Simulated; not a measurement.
# S6O2N4, a composed functional: a self-consistent calculation at fixed positions

Program: an electronic-structure code (development build), plane waves with its own PAW datasets. The cell is a known structure type with other elements put in, at an estimated volume, with no exact symmetry. It was generated, and needn't be a real material.

## Input

Lengths are in Å, energies in eV and positions fractional. Keys for the starting density, mixing and convergence are left out.

```yaml
crystal:
  lattice:
    - [3.70085991, 4.54352613, 0.00471141]
    - [3.72016705, -4.55946007, 0.16847875]
    - [2.85821078, 0.10605806, -6.47175572]
  atoms:
    - { symbol: S, position: [0.442632, 0.267071, 0.796328] }
    - { symbol: S, position: [0.277507, 0.434057, 0.279901] }
    - { symbol: O, position: [0.212023, 0.171215, 0.986973] }
    - { symbol: O, position: [0.18649, 0.228689, 0.489405] }
    - { symbol: S, position: [0.448369, 0.970472, 0.667032] }
    - { symbol: S, position: [0.967442, 0.439173, 0.176276] }
    - { symbol: "N", position: [0.600078, 0.840658, 0.812279] }
    - { symbol: "N", position: [0.857503, 0.626499, 0.293665] }
    - { symbol: S, position: [0.746887, 0.978513, 0.910144] }
    - { symbol: S, position: [0.984996, 0.745574, 0.401369] }
    - { symbol: "N", position: [0.683176, 0.24565, 0.875824] }
    - { symbol: "N", position: [0.248507, 0.669534, 0.360934] }
kpoints:
  mp_grid: { grid: [4, 3, 3], shift: [0.5, 0.0, 0.0] }
magnetization:
  spin_polarized: false
scf:
  occupations: { method: fermi_dirac }
  lower_state_search: "off"
hamiltonian:
  pseudopotentials: { kind: paw }
  xc: { exchange: r2scan, correlation: pbe }
basis:
  ecutwfc: 500
```

## Result

- Free energy: -8102.7074 eV per cell, -675.2256 eV per atom (its zero depends on the PAW datasets)
- Energy extrapolated to zero smearing: -8102.7074 eV per cell
- Valence electrons: 68
- k-points at the start of the run: 18
- Spin: not polarised

Electrons near each atom are the smooth valence density's integral over a sphere (radii in Å: S 1.32, O 0.95, N 1.02). The spheres may overlap, only waves up to 11 Å⁻¹ are summed, and the values aren't ionic charges.

| Atom | Electrons |
|---|---|
| S 1 | 6.72 |
| S 2 | 6.63 |
| O 3 | 5.83 |
| O 4 | 5.77 |
| S 5 | 5.67 |
| S 6 | 5.78 |
| N 7 | 5.37 |
| N 8 | 5.56 |
| S 9 | 6.58 |
| S 10 | 6.88 |
| N 11 | 5.14 |
| N 12 | 5.21 |

Long-wave Fourier components of the smooth valence density, as its integral over the cell times exp(-iG·r), in electrons:

| h k l | d, Å | Re | Im |
|---|---|---|---|
| 0 0 1 | 6.534 | 1.18 | -0.84 |
| 0 1 0 | 5.524 | 0.54 | -6.08 |
| 1 0 0 | 5.430 | 0.40 | -6.44 |
| 1 0 1 | 5.059 | -12.6 | -9.87 |
| 0 1 1 | 4.982 | 13.2 | 10.4 |
| 1 -1 0 | 4.549 | 0.06 | 0.39 |
| 1 -1 1 | 3.796 | -1.81 | 1.97 |
| 0 1 -1 | 3.724 | -2.24 | -23.7 |
| 1 -1 -1 | 3.674 | 1.80 | 2.32 |
| 1 1 1 | 3.668 | 1.87 | -0.74 |
| 1 0 -1 | 3.637 | 2.52 | 24.1 |
| 1 1 0 | 3.429 | -15.4 | 4.31 |
| 1 0 2 | 3.313 | 3.26 | -8.04 |
| 0 0 2 | 3.267 | -2.76 | 15.6 |

This state isn't known to be the ground state.
